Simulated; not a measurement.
# KBrO3, Hartree-Fock: a self-consistent calculation at fixed positions

Program: an electronic-structure code (development build), plane waves with its own PAW datasets. The cell matches entry 2107280 of the Crystallography Open Database, at 0.995 times its volume per atom.

## Input

Lengths are in Å, energies in eV and positions fractional. Keys for the starting density, mixing and convergence are left out.

```yaml
crystal:
  lattice:
    - [3.000153, 1.732136, 2.716101]
    - [-3.000153, 1.732136, 2.716101]
    - [0.0, -3.464282, 2.716101]
  atoms:
    - { symbol: K, position: [0.0, 0.0, 0.0] }
    - { symbol: Br, position: [0.483, 0.483, 0.483] }
    - { symbol: O, position: [0.544, 0.116, 0.544] }
    - { symbol: O, position: [0.544, 0.544, 0.116] }
    - { symbol: O, position: [0.116, 0.544, 0.544] }
kpoints:
  mp_grid: { grid: [3, 3, 3], shift: [0, 0, 0] }
magnetization:
  spin_polarized: false
scf:
  occupations: { method: fermi_dirac, width: 0.0191 }
hamiltonian:
  pseudopotentials: { kind: paw }
  xc: hf
basis:
  ecutwfc: 420
```

## Result

The hybrid ran on the mesh above. Its free energy and density were then corrected to a 4×4×4 mesh, by adding the change that a PBE run showed between the two meshes.

- Free energy: -5937.7433 eV per cell, -1187.5487 eV per atom (its zero depends on the PAW datasets)
- Valence electrons: 34
- k-points at the start of the run: 6
- Spin: not polarised

Electrons near each atom are the smooth valence density's integral over a sphere (radii in Å: K 1.40, Br 1.40, O 0.95). The spheres may overlap, only waves up to 11 Å⁻¹ are summed, and the values aren't ionic charges.

| Atom | Electrons |
|---|---|
| K 1 | 7.80 |
| Br 2 | 8.54 |
| O 3 | 5.89 |
| O 4 | 5.89 |
| O 5 | 5.89 |

Long-wave Fourier components of the smooth valence density, as its integral over the cell times exp(-iG·r), in electrons:

| h k l | d, Å | Re | Im |
|---|---|---|---|
| 0 0 1 | 4.381 | -3.77 | -1.00 |
| 0 1 0 | 4.381 | -3.77 | -1.00 |
| 1 0 0 | 4.381 | -3.77 | -1.00 |
| 1 0 1 | 3.206 | 6.90 | 5.99 |
| 1 1 0 | 3.206 | 6.90 | 5.99 |
| 0 1 1 | 3.206 | 6.90 | 5.99 |
| 0 1 -1 | 3.000 | 3.75 | 0.00 |
| 1 -1 0 | 3.000 | 3.75 | 0.00 |
| 1 0 -1 | 3.000 | 3.75 | 0.00 |
| 1 1 1 | 2.716 | 6.38 | -12.6 |
| 1 1 -1 | 2.475 | 12.2 | -4.62 |
| 1 -1 1 | 2.475 | 12.2 | -4.62 |
| 1 -1 -1 | 2.475 | 12.2 | 4.62 |
| 0 0 2 | 2.191 | 10.7 | -7.05 |

This state isn't known to be the ground state.
